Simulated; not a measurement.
# Cu4W, LDA with spin-orbit coupling: a self-consistent calculation at fixed positions

Program: an electronic-structure code (development build), plane waves with its own PAW datasets. The cell is a known structure type with other elements put in, at an estimated volume. It was generated, and needn't be a real material.

## Input

Lengths are in Å, energies in eV and positions fractional. Keys for the starting density, mixing and convergence are left out.

```yaml
crystal:
  lattice:
    - [-2.590315, 2.590315, 2.590315]
    - [2.590315, -2.590315, 2.590315]
    - [2.590315, 2.590315, -2.590315]
  atoms:
    - { symbol: Cu, position: [0.5, 0.5, 0.5] }
    - { symbol: Cu, position: [0.5, 0.0, 0.0] }
    - { symbol: Cu, position: [0.0, 0.0, 0.5] }
    - { symbol: Cu, position: [0.0, 0.5, 0.0] }
    - { symbol: W, position: [0.0, 0.0, 0.0] }
kpoints:
  mp_grid: { grid: [5, 5, 5], shift: [0.5, 0.5, 0.5] }
magnetization:
  noncollinear: true
  spin_orbit: true
scf:
  occupations: { method: fermi_dirac }
hamiltonian:
  pseudopotentials: { kind: paw_fr }
  xc: lda
basis:
  ecutwfc: 420
```

## Result

- Free energy: -36369.6526 eV per cell, -7273.9305 eV per atom (its zero depends on the PAW datasets)
- Energy extrapolated to zero smearing: -36369.5796 eV per cell
- Valence electrons: 90
- k-points at the start of the run: 10
- Spin: spinor wavefunctions, with every site's spin moment under 0.01 μB

Electrons near each atom are the smooth valence density's integral over a sphere (radii in Å: Cu 1.40, W 1.40). The spheres may overlap, only waves up to 11 Å⁻¹ are summed, and the values aren't ionic charges.

| Atom | Electrons |
|---|---|
| Cu 1 | 19.17 |
| Cu 2 | 19.17 |
| Cu 3 | 19.17 |
| Cu 4 | 19.17 |
| W 5 | 13.66 |

Long-wave Fourier components of the smooth valence density, as its integral over the cell times exp(-iG·r), in electrons:

| h k l | d, Å | Re | Im |
|---|---|---|---|
| 0 0 1 | 3.663 | 8.92 | 0.00 |
| 0 1 0 | 3.663 | 8.92 | 0.00 |
| 0 1 -1 | 3.663 | 8.92 | 0.00 |
| 1 0 0 | 3.663 | 8.92 | 0.00 |
| 1 0 -1 | 3.663 | 8.92 | 0.00 |
| 1 -1 0 | 3.663 | 8.92 | 0.00 |
| 1 1 -1 | 2.590 | -47.7 | 0.00 |
| 1 -1 1 | 2.590 | -47.7 | 0.00 |
| 1 -1 -1 | 2.590 | -47.7 | 0.00 |
| 0 1 1 | 2.115 | 4.39 | 0.00 |
| 0 1 -2 | 2.115 | 4.39 | 0.00 |
| 0 2 -1 | 2.115 | 4.39 | 0.00 |
| 1 0 1 | 2.115 | 4.39 | 0.00 |
| 1 0 -2 | 2.115 | 4.39 | 0.00 |

This state isn't known to be the ground state.
